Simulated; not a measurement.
# P3Ag3Ca3, PBE: a self-consistent calculation at fixed positions

Program: an electronic-structure code (development build), plane waves with its own PAW datasets. The cell is disordered. It was generated, and needn't be a real material.

## Input

Lengths are in Å, energies in eV and positions fractional. Keys for the starting density, mixing and convergence are left out.

```yaml
crystal:
  lattice:
    - [6.053897, -0.857923, 0.133689]
    - [-0.54754, 5.359297, -0.040718]
    - [-0.660623, -0.987641, 5.709661]
  atoms:
    - { symbol: P, position: [0.050858, 0.210124, 0.289144] }
    - { symbol: P, position: [0.286846, 0.927639, 0.934846] }
    - { symbol: Ag, position: [0.991429, 0.718685, 0.162975] }
    - { symbol: Ag, position: [0.183058, 0.334842, 0.889897] }
    - { symbol: Ag, position: [0.589017, 0.69386, 0.919069] }
    - { symbol: Ca, position: [0.410643, 0.851548, 0.500116] }
    - { symbol: Ca, position: [0.932747, 0.597008, 0.624221] }
    - { symbol: Ca, position: [0.508716, 0.336232, 0.271773] }
    - { symbol: P, position: [0.7792, 0.182904, 0.963957] }
kpoints:
  mp_grid: { grid: [3, 4, 3], shift: [0.5, 0.5, 0.5] }
magnetization:
  spin_polarized: false
scf:
  occupations: { method: fermi_dirac }
  lower_state_search: "off"
hamiltonian:
  pseudopotentials: { kind: paw }
  xc: pbe
basis:
  ecutwfc: 420
```

## Result

- Free energy: -30488.5276 eV per cell, -3387.6142 eV per atom (its zero depends on the PAW datasets)
- Energy extrapolated to zero smearing: -30488.4472 eV per cell
- Valence electrons: 102
- k-points at the start of the run: 18
- Spin: not polarised

Electrons near each atom are the smooth valence density's integral over a sphere (radii in Å: P 1.39, Ag 1.40, Ca 1.40). The spheres may overlap, only waves up to 11 Å⁻¹ are summed, and the values aren't ionic charges.

| Atom | Electrons |
|---|---|
| P 1 | 4.48 |
| P 2 | 4.72 |
| Ag 3 | 18.24 |
| Ag 4 | 18.23 |
| Ag 5 | 18.23 |
| Ca 6 | 8.55 |
| Ca 7 | 8.63 |
| Ca 8 | 8.72 |
| P 9 | 4.49 |

Long-wave Fourier components of the smooth valence density, as the integral over the cell of the density times exp(-iG·r), in electrons:

| h k l | d, Å | Re | Im |
|---|---|---|---|
| 1 0 0 | 5.900 | 5.31 | -7.31 |
| 0 0 1 | 5.717 | 27.6 | 0.94 |
| 0 1 0 | 5.138 | -17.4 | 16.2 |
| 1 -1 0 | 4.483 | 9.12 | -1.33 |
| 1 0 -1 | 4.355 | -0.81 | 5.66 |
| 0 1 -1 | 4.234 | -10.6 | 6.45 |
| 1 0 1 | 3.895 | 6.20 | -7.62 |
| 1 -1 1 | 3.670 | -3.82 | 15.2 |
| 0 1 1 | 3.510 | -5.07 | -2.62 |
| 1 1 0 | 3.462 | -20.5 | -2.52 |
| 1 -1 -1 | 3.401 | 40.9 | 5.44 |
| 1 1 -1 | 3.248 | -27.0 | 13.6 |
| 2 0 0 | 2.950 | 19.2 | -10.2 |
| 2 -1 0 | 2.898 | 0.11 | -14.0 |

This state isn't known to be the ground state.
